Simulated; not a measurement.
# F6CdTi, PBE: a self-consistent calculation at fixed positions

Program: an electronic-structure code (development build), plane waves with its own PAW datasets. The cell is strained, with displaced atoms. It was generated, and needn't be a real material.

## Input

Lengths are in Å, energies in eV and positions fractional. Keys for the starting density, mixing and convergence are left out.

```yaml
crystal:
  lattice:
    - [5.409323, -0.003829, -0.001028]
    - [-2.707978, 4.691833, -0.004916]
    - [-2.706674, 1.559688, 4.779248]
  atoms:
    - { symbol: F, position: [0.448659, 0.989056, 0.262667] }
    - { symbol: F, position: [0.116192, 0.293287, 0.215935] }
    - { symbol: F, position: [0.741879, 0.625996, 0.163088] }
    - { symbol: F, position: [0.572141, 0.019008, 0.774346] }
    - { symbol: F, position: [0.951444, 0.786576, 0.791724] }
    - { symbol: F, position: [0.223528, 0.388469, 0.722789] }
    - { symbol: Cd, position: [0.00042, 0.974951, 0.038801] }
    - { symbol: Ti, position: [0.548477, 0.516099, 0.505371] }
kpoints:
  mp_grid: { grid: [4, 4, 4], shift: [0.5, 0.5, 0.0] }
magnetization:
  spin_polarized: false
scf:
  occupations: { method: fermi_dirac, width: 0.0262 }
  lower_state_search: "off"
hamiltonian:
  pseudopotentials: { kind: paw }
  xc: pbe
basis:
  ecutwfc: 420
```

## Result

- Free energy: -15602.4726 eV per cell, -1950.3091 eV per atom (its zero depends on the PAW datasets)
- Energy extrapolated to zero smearing: -15602.4726 eV per cell
- Valence electrons: 74
- k-points at the start of the run: 32
- Spin: not polarised

Electrons near each atom are the smooth valence density's integral over a sphere (radii in Å: F 0.96, Cd 1.40, Ti 1.40). The spheres may overlap, only waves up to 11 Å⁻¹ are summed, and the values aren't ionic charges.

| Atom | Electrons |
|---|---|
| F 1 | 6.61 |
| F 2 | 6.63 |
| F 3 | 6.80 |
| F 4 | 6.60 |
| F 5 | 6.67 |
| F 6 | 6.59 |
| Cd 7 | 19.62 |
| Ti 8 | 10.02 |

Long-wave Fourier components of the smooth valence density, as the integral over the cell of the density times exp(-iG·r), in electrons:

| h k l | d, Å | Re | Im |
|---|---|---|---|
| 0 0 1 | 4.780 | 12.8 | -2.98 |
| 0 1 0 | 4.461 | 10.4 | 3.54 |
| 1 -1 -1 | 4.456 | 12.2 | 0.17 |
| 1 0 0 | 4.450 | 7.55 | 1.01 |
| 1 -1 0 | 3.926 | 25.0 | -2.18 |
| 1 0 -1 | 3.924 | 23.8 | 3.09 |
| 0 1 1 | 3.921 | 19.7 | 2.61 |
| 0 1 -1 | 2.852 | 20.2 | 5.59 |
| 1 -1 -2 | 2.847 | 17.6 | 6.36 |
| 1 0 1 | 2.845 | 21.2 | 0.82 |
| 1 -2 -1 | 2.709 | 11.0 | -2.78 |
| 1 1 0 | 2.705 | -2.83 | 2.11 |
| 2 -1 -1 | 2.705 | 4.53 | -1.10 |
| 1 -1 1 | 2.448 | 5.61 | -5.56 |

This state isn't known to be the ground state.
